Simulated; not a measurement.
# O2LiCr, PBE: a self-consistent calculation at fixed positions

Program: an electronic-structure code (development build), plane waves with its own PAW datasets. The cell matches entry 1532839 of the Crystallography Open Database, at 1.018 times its volume per atom.

## Input

Lengths are in Å, energies in eV and positions fractional. Keys for the starting density, mixing and convergence are left out.

```yaml
crystal:
  lattice:
    - [2.918093, 0.0, 0.0]
    - [-1.459046, 2.527143, 0.0]
    - [0.0, -1.684759, 4.838713]
  atoms:
    - { symbol: O, position: [0.2416, 0.4832, 0.7248] }
    - { symbol: O, position: [0.7584, 0.5168, 0.2752] }
    - { symbol: Li, position: [0.0, 0.0, 0.0] }
    - { symbol: Cr, position: [0.5, 0.0, 0.5] }
kpoints:
  mp_grid: { grid: [7, 7, 4], shift: [0.0, 0.5, 0.0] }
magnetization:
  spin_polarized: false
scf:
  occupations: { method: fermi_dirac }
  lower_state_search: "off"
hamiltonian:
  pseudopotentials: { kind: paw }
  xc: pbe
basis:
  ecutwfc: 420
```

## Result

- Free energy: -4719.5453 eV per cell, -1179.8863 eV per atom (its zero depends on the PAW datasets)
- Energy extrapolated to zero smearing: -4719.4809 eV per cell
- Valence electrons: 29
- k-points at the start of the run: 60
- Spin: not polarised

Electrons near each atom are the smooth valence density's integral over a sphere (radii in Å: O 0.95, Li 1.40, Cr 1.40). The spheres may overlap, only waves up to 11 Å⁻¹ are summed, and the values aren't ionic charges.

| Atom | Electrons |
|---|---|
| O 1 | 5.72 |
| O 2 | 5.72 |
| Li 3 | 3.22 |
| Cr 4 | 14.15 |

Long-wave Fourier components of the smooth valence density, as its integral over the cell times exp(-iG·r), in electrons:

| h k l | d, Å | Re | Im |
|---|---|---|---|
| 0 0 1 | 4.839 | -11.0 | 0.00 |
| 1 0 0 | 2.490 | -6.06 | 0.00 |
| 1 -1 0 | 2.490 | -6.06 | 0.00 |
| 0 1 -1 | 2.490 | -6.06 | 0.00 |
| 0 0 2 | 2.419 | 2.39 | 0.00 |
| 1 0 -1 | 2.387 | 2.10 | 0.00 |
| 1 -1 1 | 2.387 | 2.10 | 0.00 |
| 0 1 0 | 2.387 | 2.10 | 0.00 |
| 1 0 1 | 2.074 | 14.6 | 0.00 |
| 1 -1 -1 | 2.074 | 14.6 | 0.00 |
| 0 1 -2 | 2.074 | 14.6 | 0.00 |
| 1 0 -2 | 1.906 | -3.38 | 0.00 |
| 1 -1 2 | 1.906 | -3.38 | 0.00 |
| 0 1 1 | 1.906 | -3.38 | 0.00 |

This state isn't known to be the ground state.
